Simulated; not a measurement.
# Au2Bi4, PBE: a self-consistent calculation at fixed positions

Program: an electronic-structure code (development build), plane waves with its own PAW datasets. The cell is a known structure type with other elements put in, at an estimated volume, with no exact symmetry. It was generated, and needn't be a real material.

## Input

Lengths are in Å, energies in eV and positions fractional. Keys for the starting density, mixing and convergence are left out.

```yaml
crystal:
  lattice:
    - [-0.01269658, -0.0398376, 5.7595181]
    - [3.77580276, -3.77748055, 2.89733534]
    - [3.75067489, 3.7396561, -2.91377893]
  atoms:
    - { symbol: Au, position: [0.235163, 0.042427, 0.002741] }
    - { symbol: Au, position: [0.805415, 0.99056, 0.04421] }
    - { symbol: Bi, position: [0.634258, 0.508944, 0.819301] }
    - { symbol: Bi, position: [0.183136, 0.165686, 0.498917] }
    - { symbol: Bi, position: [0.341836, 0.510174, 0.211689] }
    - { symbol: Bi, position: [0.812159, 0.821939, 0.503011] }
kpoints:
  mp_grid: { grid: [4, 4, 4], shift: [0.5, 0.0, 0.0] }
magnetization:
  spin_polarized: false
scf:
  occupations: { method: fermi_dirac }
  lower_state_search: "off"
hamiltonian:
  pseudopotentials: { kind: paw }
  xc: pbe
basis:
  ecutwfc: 420
```

## Result

- Free energy: -75884.5982 eV per cell, -12647.4330 eV per atom (its zero depends on the PAW datasets)
- Energy extrapolated to zero smearing: -75884.5503 eV per cell
- Valence electrons: 98
- k-points at the start of the run: 32
- Spin: not polarised

Electrons near each atom are the smooth valence density's integral over a sphere (radii in Å: Au 1.40, Bi 1.40). The spheres may overlap, only waves up to 11 Å⁻¹ are summed, and the values aren't ionic charges.

| Atom | Electrons |
|---|---|
| Au 1 | 17.80 |
| Au 2 | 17.81 |
| Bi 3 | 12.71 |
| Bi 4 | 12.74 |
| Bi 5 | 12.73 |
| Bi 6 | 12.72 |

Long-wave Fourier components of the smooth valence density, as its integral over the cell times exp(-iG·r), in electrons:

| h k l | d, Å | Re | Im |
|---|---|---|---|
| 0 1 0 | 5.331 | 19.1 | -1.44 |
| 0 0 1 | 5.277 | 15.7 | -5.30 |
| 1 1 -1 | 4.593 | -0.19 | -0.33 |
| 1 0 -1 | 4.584 | 6.24 | 1.94 |
| 1 1 0 | 4.564 | 1.39 | -0.94 |
| 1 0 0 | 4.532 | 1.99 | -1.72 |
| 0 1 1 | 3.763 | 11.2 | -6.18 |
| 0 1 -1 | 3.738 | 11.1 | 0.52 |
| 1 2 -1 | 2.917 | 17.9 | 2.88 |
| 1 2 0 | 2.915 | -26.5 | -0.15 |
| 1 -1 -1 | 2.909 | -17.6 | -0.96 |
| 1 0 -2 | 2.907 | 18.9 | 3.91 |
| 1 1 -2 | 2.904 | -28.7 | -3.99 |
| 1 -1 0 | 2.890 | 32.5 | 0.66 |

This state isn't known to be the ground state.
